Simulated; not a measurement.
# Ba3MgNb2O9, r2SCAN: a self-consistent calculation at fixed positions

Program: an electronic-structure code (development build), plane waves with its own PAW datasets. The cell is a slab in vacuum. It was generated, and needn't be a real material.

## Input

Lengths are in Å, energies in eV and positions fractional. Keys for the starting density, mixing and convergence are left out.

```yaml
crystal:
  lattice:
    - [7.133191, 0.0, 0.0]
    - [0.087819, 5.722943, 0.0]
    - [0.0, 0.0, 12.5229]
  atoms:
    - { symbol: Ba, position: [0.672024, 0.888939, 0.362207] }
    - { symbol: Ba, position: [0.336051, 0.389183, 0.226511] }
    - { symbol: Ba, position: [0.993732, 0.891781, 0.102851] }
    - { symbol: Mg, position: [0.508237, 0.875934, 0.107739] }
    - { symbol: Nb, position: [0.178143, 0.879469, 0.354611] }
    - { symbol: Nb, position: [0.818986, 0.381722, 0.222785] }
    - { symbol: O, position: [0.000171, 0.369279, 0.096875] }
    - { symbol: O, position: [0.002223, 0.633618, 0.29467] }
    - { symbol: O, position: [0.995104, 0.135322, 0.292596] }
    - { symbol: O, position: [0.326545, 0.882317, 0.228768] }
    - { symbol: O, position: [0.331199, 0.617715, 0.029324] }
    - { symbol: O, position: [0.319276, 0.14034, 0.030832] }
    - { symbol: O, position: [0.682395, 0.13481, 0.161271] }
    - { symbol: O, position: [0.681098, 0.397001, 0.35649] }
    - { symbol: O, position: [0.677202, 0.630232, 0.166166] }
kpoints:
  mp_grid: { grid: [3, 3, 1], shift: [0.5, 0.0, 0.0] }
magnetization:
  spin_polarized: false
scf:
  occupations: { method: fermi_dirac }
  lower_state_search: "off"
hamiltonian:
  pseudopotentials: { kind: paw }
  xc: r2scan
basis:
  ecutwfc: 500
```

## Result

- Free energy: -34070.5987 eV per cell, -2271.3732 eV per atom (its zero depends on the PAW datasets)
- Energy extrapolated to zero smearing: -34070.4353 eV per cell
- Valence electrons: 120
- k-points at the start of the run: 5
- Spin: not polarised

Electrons near each atom are the smooth valence density's integral over a sphere (radii in Å: Ba 1.40, Mg 1.40, Nb 1.40, O 0.95). The spheres may overlap, only waves up to 11 Å⁻¹ are summed, and the values aren't ionic charges.

| Atom | Electrons |
|---|---|
| Ba 1 | 7.35 |
| Ba 2 | 7.38 |
| Ba 3 | 7.37 |
| Mg 4 | 9.51 |
| Nb 5 | 11.50 |
| Nb 6 | 12.19 |
| O 7 | 5.58 |
| O 8 | 5.69 |
| O 9 | 5.70 |
| O 10 | 5.73 |
| O 11 | 5.36 |
| O 12 | 5.35 |
| O 13 | 5.78 |
| O 14 | 5.68 |
| O 15 | 5.80 |

Long-wave Fourier components of the smooth valence density, as its integral over the cell times exp(-iG·r), in electrons:

| h k l | d, Å | Re | Im |
|---|---|---|---|
| 0 0 1 | 12.523 | 21.8 | -87.5 |
| 1 0 0 | 7.132 | 2.43 | 1.25 |
| 0 0 2 | 6.261 | -26.5 | -13.5 |
| 1 0 1 | 6.198 | 1.25 | -11.2 |
| 1 0 -1 | 6.198 | -13.7 | -0.60 |
| 0 1 0 | 5.723 | 6.12 | 5.83 |
| 0 1 1 | 5.205 | 1.37 | -4.64 |
| 0 1 -1 | 5.205 | -3.77 | 0.06 |
| 1 0 2 | 4.705 | -4.63 | -4.32 |
| 1 0 -2 | 4.705 | -12.3 | -19.7 |
| 1 1 0 | 4.497 | 6.39 | -17.3 |
| 1 -1 0 | 4.431 | -14.6 | -4.81 |
| 1 1 1 | 4.233 | -22.7 | -9.70 |
| 1 1 -1 | 4.233 | 5.82 | 3.45 |

This state isn't known to be the ground state.
